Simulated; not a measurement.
# NBiCa3, PBE: a self-consistent calculation at fixed positions

Program: an electronic-structure code (development build), plane waves with its own PAW datasets. The cell matches entry 1527230 of the Crystallography Open Database, at 1.017 times its volume per atom.

## Input

Lengths are in Å, energies in eV and positions fractional. Keys for the starting density, mixing and convergence are left out.

```yaml
crystal:
  lattice:
    - [4.915906, 0.0, 0.0]
    - [0.0, 4.915906, 0.0]
    - [0.0, 0.0, 4.915906]
  atoms:
    - { symbol: "N", position: [0.5, 0.5, 0.5] }
    - { symbol: Bi, position: [0.0, 0.0, 0.0] }
    - { symbol: Ca, position: [0.0, 0.5, 0.5] }
    - { symbol: Ca, position: [0.5, 0.0, 0.5] }
    - { symbol: Ca, position: [0.5, 0.5, 0.0] }
kpoints:
  mp_grid: { grid: [4, 4, 4], shift: [0.5, 0.5, 0.5] }
magnetization:
  spin_polarized: false
scf:
  occupations: { method: fermi_dirac }
  lower_state_search: "off"
hamiltonian:
  pseudopotentials: { kind: paw }
  xc: pbe
basis:
  ecutwfc: 420
```

## Result

- Free energy: -18236.2848 eV per cell, -3647.2570 eV per atom (its zero depends on the PAW datasets)
- Energy extrapolated to zero smearing: -18236.2847 eV per cell
- Valence electrons: 50
- k-points at the start of the run: 4
- Spin: not polarised

Electrons near each atom are the smooth valence density's integral over a sphere (radii in Å: N 1.02, Bi 1.40, Ca 1.40). The spheres may overlap, only waves up to 11 Å⁻¹ are summed, and the values aren't ionic charges.

| Atom | Electrons |
|---|---|
| N 1 | 4.73 |
| Bi 2 | 12.99 |
| Ca 3 | 8.52 |
| Ca 4 | 8.52 |
| Ca 5 | 8.52 |

Long-wave Fourier components of the smooth valence density, as its integral over the cell times exp(-iG·r), in electrons:

| h k l | d, Å | Re | Im |
|---|---|---|---|
| 0 0 1 | 4.916 | -0.66 | 0.00 |
| 0 1 0 | 4.916 | -0.66 | 0.00 |
| 1 0 0 | 4.916 | -0.66 | 0.00 |
| 0 1 1 | 3.476 | 6.94 | 0.00 |
| 0 1 -1 | 3.476 | 6.94 | 0.00 |
| 1 0 1 | 3.476 | 6.94 | 0.00 |
| 1 0 -1 | 3.476 | 6.94 | 0.00 |
| 1 1 0 | 3.476 | 6.94 | 0.00 |
| 1 -1 0 | 3.476 | 6.94 | 0.00 |
| 1 1 1 | 2.838 | 20.1 | 0.00 |
| 1 1 -1 | 2.838 | 20.1 | 0.00 |
| 1 -1 1 | 2.838 | 20.1 | 0.00 |
| 1 -1 -1 | 2.838 | 20.1 | 0.00 |
| 0 0 2 | 2.458 | 22.9 | 0.00 |

This state isn't known to be the ground state.
